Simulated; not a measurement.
# O8HC3Be2Na2, PBE: a self-consistent calculation at fixed positions

Program: an electronic-structure code (development build), plane waves with its own PAW datasets. The cell is a crystal's, with a point defect. It was generated, and needn't be a real material.

## Input

Lengths are in Å, energies in eV and positions fractional. Keys for the starting density, mixing and convergence are left out.

```yaml
crystal:
  lattice:
    - [-4.618818, -0.023164, -0.002292]
    - [-0.02414, -5.181942, 3.311811]
    - [0.027426, 5.217184, 3.36654]
  atoms:
    - { symbol: O, position: [0.500256, 0.90053, 0.287567] }
    - { symbol: O, position: [0.497787, 0.274262, 0.882291] }
    - { symbol: O, position: [0.271333, 0.874, 0.579255] }
    - { symbol: O, position: [0.745935, 0.549493, 0.898692] }
    - { symbol: O, position: [0.739392, 0.862803, 0.541235] }
    - { symbol: H, position: [0.277259, 0.57896, 0.873485] }
    - { symbol: C, position: [0.501914, 0.863517, 0.458317] }
    - { symbol: C, position: [0.4871, 0.468891, 0.895379] }
    - { symbol: O, position: [0.003039, 0.032943, 0.03112] }
    - { symbol: O, position: [0.997276, 0.22675, 0.409342] }
    - { symbol: O, position: [0.006101, 0.403371, 0.227928] }
    - { symbol: C, position: [0.990457, 0.244303, 0.230952] }
    - { symbol: Be, position: [0.014727, 0.21106, 0.787777] }
    - { symbol: Be, position: [0.98906, 0.791121, 0.224592] }
    - { symbol: Na, position: [0.504846, 0.938431, 0.954459] }
    - { symbol: Na, position: [0.979284, 0.616024, 0.592393] }
kpoints:
  mp_grid: { grid: [4, 3, 3], shift: [0.5, 0.0, 0.0] }
magnetization:
  spin_polarized: false
scf:
  occupations: { method: fermi_dirac }
  lower_state_search: "off"
hamiltonian:
  pseudopotentials: { kind: paw }
  xc: pbe
basis:
  ecutwfc: 420
```

## Result

- Free energy: -8455.3317 eV per cell, -528.4582 eV per atom (its zero depends on the PAW datasets)
- Energy extrapolated to zero smearing: -8455.2547 eV per cell
- Valence electrons: 83
- k-points at the start of the run: 18
- Spin: not polarised

Electrons near each atom are the smooth valence density's integral over a sphere (radii in Å: O 0.95, H 0.66, C 1.06, Be 1.31, Na 1.40). The spheres may overlap, only waves up to 11 Å⁻¹ are summed, and the values aren't ionic charges.

| Atom | Electrons |
|---|---|
| O 1 | 6.15 |
| O 2 | 6.12 |
| O 3 | 5.97 |
| O 4 | 5.92 |
| O 5 | 6.13 |
| H 6 | 0.75 |
| C 7 | 6.83 |
| C 8 | 5.81 |
| O 9 | 5.86 |
| O 10 | 6.22 |
| O 11 | 6.58 |
| C 12 | 7.94 |
| Be 13 | 1.10 |
| Be 14 | 1.16 |
| Na 15 | 8.50 |
| Na 16 | 8.92 |

Long-wave Fourier components of the smooth valence density, as its integral over the cell times exp(-iG·r), in electrons:

| h k l | d, Å | Re | Im |
|---|---|---|---|
| 0 0 1 | 5.646 | 0.46 | 1.35 |
| 0 1 0 | 5.592 | 8.05 | 5.25 |
| 0 1 -1 | 5.199 | 5.85 | -5.74 |
| 1 0 0 | 4.619 | 3.09 | 5.43 |
| 1 0 -1 | 3.586 | -10.7 | 11.1 |
| 1 1 0 | 3.569 | -15.2 | -13.8 |
| 1 0 1 | 3.564 | -14.0 | -7.10 |
| 1 -1 0 | 3.553 | -10.6 | 4.86 |
| 1 1 -1 | 3.470 | 18.7 | -3.17 |
| 1 -1 1 | 3.436 | 25.9 | -0.79 |
| 0 1 1 | 3.339 | -7.77 | -15.5 |
| 0 1 -2 | 3.090 | -0.04 | 10.5 |
| 0 2 -1 | 3.063 | 6.30 | -5.29 |
| 0 0 2 | 2.823 | 13.5 | 6.32 |

This state isn't known to be the ground state.
